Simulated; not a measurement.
# SeNa, PBE: a self-consistent calculation at fixed positions

Program: an electronic-structure code (development build), plane waves with its own PAW datasets. The system is an isolated atom, molecule or cluster in a periodic box.

## Input

Lengths are in Å, energies in eV and positions fractional. Keys for the starting density, mixing and convergence are left out.

```yaml
crystal:
  lattice:
    - [7.986143, 0.0, 0.0]
    - [0.0, 7.084232, 0.0]
    - [0.0, 0.0, 9.931663]
  atoms:
    - { symbol: Se, position: [0.644318, 0.879809, 0.205696] }
    - { symbol: Na, position: [0.687342, 0.974533, 0.924089] }
kpoints:
  mp_grid: { grid: [1, 1, 1], shift: [0.0, 0.0, 0.0] }
magnetization:
  spin_polarized: false
scf:
  occupations: { method: fermi_dirac }
  lower_state_search: "off"
hamiltonian:
  pseudopotentials: { kind: paw }
  xc: pbe
basis:
  ecutwfc: 420
```

## Result

- Free energy: -6954.0628 eV per cell, -3477.0314 eV per atom (its zero depends on the PAW datasets)
- Energy extrapolated to zero smearing: -6953.9480 eV per cell
- Valence electrons: 25
- k-points at the start of the run: 1
- Spin: not polarised

Electrons near each atom are the smooth valence density's integral over a sphere (radii in Å: Se 1.40, Na 1.40). The spheres may overlap, only waves up to 11 Å⁻¹ are summed, and the values aren't ionic charges.

| Atom | Electrons |
|---|---|
| Se 1 | 14.68 |
| Na 2 | 8.13 |

Long-wave Fourier components of the smooth valence density, as its integral over the cell times exp(-iG·r), in electrons:

| h k l | d, Å | Re | Im |
|---|---|---|---|
| 0 0 1 | 9.932 | 11.7 | -11.5 |
| 1 0 0 | 7.986 | -12.6 | 19.6 |
| 0 1 0 | 7.084 | 18.9 | 11.7 |
| 1 0 1 | 6.224 | 2.62 | 17.0 |
| 1 0 -1 | 6.224 | -13.1 | 2.40 |
| 0 1 1 | 5.767 | 18.7 | -2.75 |
| 0 1 -1 | 5.767 | 0.89 | 10.5 |
| 1 1 0 | 5.300 | -18.0 | 8.69 |
| 1 -1 0 | 5.300 | -0.49 | 21.6 |
| 0 0 2 | 4.966 | -7.08 | -1.27 |
| 1 1 1 | 4.676 | -8.20 | 17.3 |
| 1 1 -1 | 4.676 | -6.38 | -4.76 |
| 1 -1 1 | 4.676 | 8.42 | 8.34 |
| 1 -1 -1 | 4.676 | -10.8 | 12.3 |

This state isn't known to be the ground state.
